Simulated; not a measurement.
# Se2PrRb, PBE: a self-consistent calculation at fixed positions

Program: an electronic-structure code (development build), plane waves with its own PAW datasets. The cell is a slab in vacuum. It was generated, and needn't be a real material.

## Input

Lengths are in Å, energies in eV and positions fractional. Keys for the starting density, mixing and convergence are left out.

```yaml
crystal:
  lattice:
    - [4.363578, 0.0, 0.0]
    - [-2.211905, -3.783359, 0.0]
    - [0.0, 0.0, 23.87977912]
  atoms:
    - { symbol: Se, position: [0.813682, 0.213933, 0.35594969] }
    - { symbol: Se, position: [0.442973, 0.590784, 0.57304378] }
    - { symbol: Pr, position: [0.786087, 0.23547, 0.64405031], spin: 2.0 }
    - { symbol: Rb, position: [0.122207, 0.875043, 0.46195061] }
kpoints:
  mp_grid: { grid: [5, 5, 1], shift: [0.0, 0.0, 0.0] }
magnetization:
  spin_polarized: true
scf:
  occupations: { method: fermi_dirac }
hamiltonian:
  pseudopotentials: { kind: paw }
  xc: pbe
efield:
  axis: 3
  dipole_correction: true
  amplitude: -0.055
basis:
  ecutwfc: 420
```

## Result

- Free energy: -21141.9393 eV per cell, -5285.4848 eV per atom (its zero depends on the PAW datasets)
- Energy extrapolated to zero smearing: -21141.8215 eV per cell
- Valence electrons: 54
- k-points at the start of the run: 13
- Spin: collinear
- Total spin moment of the cell: about 1.9 μB

Electrons near each atom are the smooth valence density's integral over a sphere (radii in Å: Se 1.40, Pr 1.40, Rb 1.40). The spheres may overlap, only waves up to 11 Å⁻¹ are summed, and the values aren't ionic charges. The spin moments are the program's own, from other spheres that don't overlap.

| Atom | Electrons | Spin moment, μB |
|---|---|---|
| Se 1 | 14.61 | -1.16 |
| Se 2 | 15.03 | -0.02 |
| Pr 3 | 10.39 | 2.52 |
| Rb 4 | 7.45 | -0.01 |

Long-wave Fourier components of the smooth valence density, as the integral over the cell of the density times exp(-iG·r), in electrons:

| h k l | d, Å | Re | Im |
|---|---|---|---|
| 0 0 1 | 23.880 | -40.5 | 2.45 |
| 0 0 2 | 11.940 | 10.3 | -5.18 |
| 0 0 3 | 7.960 | 15.1 | 8.20 |
| 0 0 4 | 5.970 | -21.5 | -10.2 |
| 0 0 5 | 4.776 | 11.1 | 8.86 |
| 0 0 6 | 3.980 | 2.17 | -2.96 |
| 1 -1 0 | 3.793 | -9.41 | 14.2 |
| 0 1 0 | 3.783 | -3.24 | -8.80 |
| 1 0 0 | 3.767 | -1.35 | 10.4 |
| 1 -1 1 | 3.746 | 1.95 | -3.93 |
| 1 -1 -1 | 3.746 | 5.44 | -15.4 |
| 0 1 1 | 3.737 | -2.28 | -4.90 |
| 0 1 -1 | 3.737 | 9.44 | 9.37 |
| 1 0 1 | 3.721 | 7.17 | -12.4 |

This state isn't known to be the ground state. An open f shell has many self-consistent states, and a run often ends in a higher one.
